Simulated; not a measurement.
# K2As2Sn2, PBEsol: a self-consistent calculation at fixed positions

Program: an electronic-structure code (development build), plane waves with its own PAW datasets. The cell is strained, with displaced atoms. It was generated, and needn't be a real material.

## Input

Lengths are in Å, energies in eV and positions fractional. Keys for the starting density, mixing and convergence are left out.

```yaml
crystal:
  lattice:
    - [4.090084, -0.00914, 0.005071]
    - [-2.052957, 3.583354, 0.007133]
    - [0.015876, 0.034949, 12.877199]
  atoms:
    - { symbol: K, position: [0.406792, 0.643872, 0.008861] }
    - { symbol: K, position: [0.62618, 0.263002, 0.508616] }
    - { symbol: As, position: [0.378633, 0.688331, 0.672808] }
    - { symbol: As, position: [0.663184, 0.321836, 0.162223] }
    - { symbol: Sn, position: [0.999182, 0.991777, 0.279861] }
    - { symbol: Sn, position: [0.959024, 0.970745, 0.764744] }
kpoints:
  mp_grid: { grid: [5, 5, 2], shift: [0.5, 0.5, 0.0] }
magnetization:
  spin_polarized: false
scf:
  occupations: { method: fermi_dirac }
  lower_state_search: "off"
hamiltonian:
  pseudopotentials: { kind: paw }
  xc: pbesol
basis:
  ecutwfc: 420
```

## Result

- Free energy: -24559.1174 eV per cell, -4093.1862 eV per atom (its zero depends on the PAW datasets)
- Energy extrapolated to zero smearing: -24559.1140 eV per cell
- Valence electrons: 76
- k-points at the start of the run: 26
- Spin: not polarised

Electrons near each atom are the smooth valence density's integral over a sphere (radii in Å: K 1.40, As 1.40, Sn 1.40). The spheres may overlap, only waves up to 11 Å⁻¹ are summed, and the values aren't ionic charges.

| Atom | Electrons |
|---|---|
| K 1 | 7.88 |
| K 2 | 7.87 |
| As 3 | 14.21 |
| As 4 | 14.01 |
| Sn 5 | 12.14 |
| Sn 6 | 12.32 |

Long-wave Fourier components of the smooth valence density, as the integral over the cell of the density times exp(-iG·r), in electrons:

| h k l | d, Å | Re | Im |
|---|---|---|---|
| 0 0 1 | 12.877 | -0.41 | 0.64 |
| 0 0 2 | 6.439 | -22.0 | -18.4 |
| 0 0 3 | 4.292 | 2.57 | -3.60 |
| 0 1 0 | 3.579 | 5.37 | 1.28 |
| 1 -1 0 | 3.558 | 5.14 | 2.67 |
| 1 0 0 | 3.544 | -4.44 | 5.09 |
| 0 1 1 | 3.453 | -22.5 | 0.73 |
| 0 1 -1 | 3.443 | 13.6 | -0.42 |
| 1 -1 -1 | 3.430 | 19.5 | -1.03 |
| 1 -1 1 | 3.429 | -15.4 | 1.80 |
| 1 0 1 | 3.421 | 11.2 | -0.74 |
| 1 0 -1 | 3.413 | -12.9 | 3.86 |
| 0 0 4 | 3.219 | 14.4 | 6.79 |
| 0 1 2 | 3.135 | -16.3 | 8.21 |

This state isn't known to be the ground state.
